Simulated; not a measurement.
# Lu4Si4Mn4, a composed functional +U: a self-consistent calculation at fixed positions

Program: an electronic-structure code (development build), plane waves with its own PAW datasets. The cell matches entry 1521203 of the Crystallography Open Database, at 1.049 times its volume per atom.

## Input

Lengths are in Å, energies in eV and positions fractional. Keys for the starting density, mixing and convergence are left out.

```yaml
crystal:
  lattice:
    - [6.930471, 0.0, 0.0]
    - [0.0, 4.026177, 0.0]
    - [0.0, 0.0, 7.965977]
  atoms:
    - { symbol: Lu, position: [0.02488, 0.25, 0.67835] }
    - { symbol: Lu, position: [0.47512, 0.75, 0.17835] }
    - { symbol: Lu, position: [0.52488, 0.25, 0.82165] }
    - { symbol: Lu, position: [0.97512, 0.75, 0.32165] }
    - { symbol: Si, position: [0.2742, 0.25, 0.3765] }
    - { symbol: Si, position: [0.2258, 0.75, 0.8765] }
    - { symbol: Si, position: [0.7742, 0.25, 0.1235] }
    - { symbol: Si, position: [0.7258, 0.75, 0.6235] }
    - { symbol: Mn, position: [0.1378, 0.25, 0.0572] }
    - { symbol: Mn, position: [0.3622, 0.75, 0.5572] }
    - { symbol: Mn, position: [0.6378, 0.25, 0.4428] }
    - { symbol: Mn, position: [0.8622, 0.75, 0.9428] }
kpoints:
  mp_grid: { grid: [3, 5, 3], shift: [0.5, 0.0, 0.5] }
magnetization:
  spin_polarized: false
scf:
  occupations: { method: methfessel_paxton, width: 0.0722 }
  lower_state_search: "off"
hamiltonian:
  pseudopotentials: { kind: paw }
  xc: { exchange: r2scan, correlation: pbesol }
  hubbard:
    projectors: all-electron-ortho-atomic
    sites: [{ species: Mn, l: d, u_eff: 1.84 }]
basis:
  ecutwfc: 500
```

## Result

- Free energy: -77212.8059 eV per cell, -6434.4005 eV per atom (its zero depends on the PAW datasets)
- Energy extrapolated to zero smearing: -77212.8058 eV per cell
- Valence electrons: 176
- k-points at the start of the run: 12
- Spin: not polarised

Electrons near each atom are the smooth valence density's integral over a sphere (radii in Å: Lu 1.40, Si 1.40, Mn 1.40). The spheres may overlap, only waves up to 11 Å⁻¹ are summed, and the values aren't ionic charges.

| Atom | Electrons |
|---|---|
| Lu 1 | 22.86 |
| Lu 2 | 22.86 |
| Lu 3 | 22.86 |
| Lu 4 | 22.86 |
| Si 5 | 3.51 |
| Si 6 | 3.51 |
| Si 7 | 3.51 |
| Si 8 | 3.51 |
| Mn 9 | 14.39 |
| Mn 10 | 14.39 |
| Mn 11 | 14.39 |
| Mn 12 | 14.39 |

Eigenvalues of the Hubbard occupation matrices (for one spin):

- Mn 9 3d: 0.18 0.34 0.73 0.83 0.85
- Mn 10 3d: 0.18 0.34 0.73 0.83 0.85
- Mn 11 3d: 0.18 0.34 0.73 0.83 0.85
- Mn 12 3d: 0.18 0.34 0.73 0.83 0.85

Long-wave Fourier components of the smooth valence density, as its integral over the cell times exp(-iG·r), in electrons:

| h k l | d, Å | Re | Im |
|---|---|---|---|
| 1 0 1 | 5.229 | -4.10 | 0.00 |
| 1 0 -1 | 5.229 | -4.10 | 0.00 |
| 0 0 2 | 3.983 | -12.6 | 0.00 |
| 0 1 1 | 3.593 | 46.8 | 0.00 |
| 0 1 -1 | 3.593 | -46.8 | 0.00 |
| 2 0 0 | 3.465 | 57.3 | 0.00 |
| 1 0 2 | 3.453 | -25.5 | 0.00 |
| 1 0 -2 | 3.453 | 25.5 | 0.00 |
| 1 1 1 | 3.190 | -22.4 | 0.00 |
| 1 1 -1 | 3.190 | -22.4 | 0.00 |
| 1 -1 1 | 3.190 | 22.4 | 0.00 |
| 1 -1 -1 | 3.190 | 22.4 | 0.00 |
| 2 0 1 | 3.178 | 5.82 | 0.00 |
| 2 0 -1 | 3.178 | -5.82 | 0.00 |

This state isn't known to be the ground state.
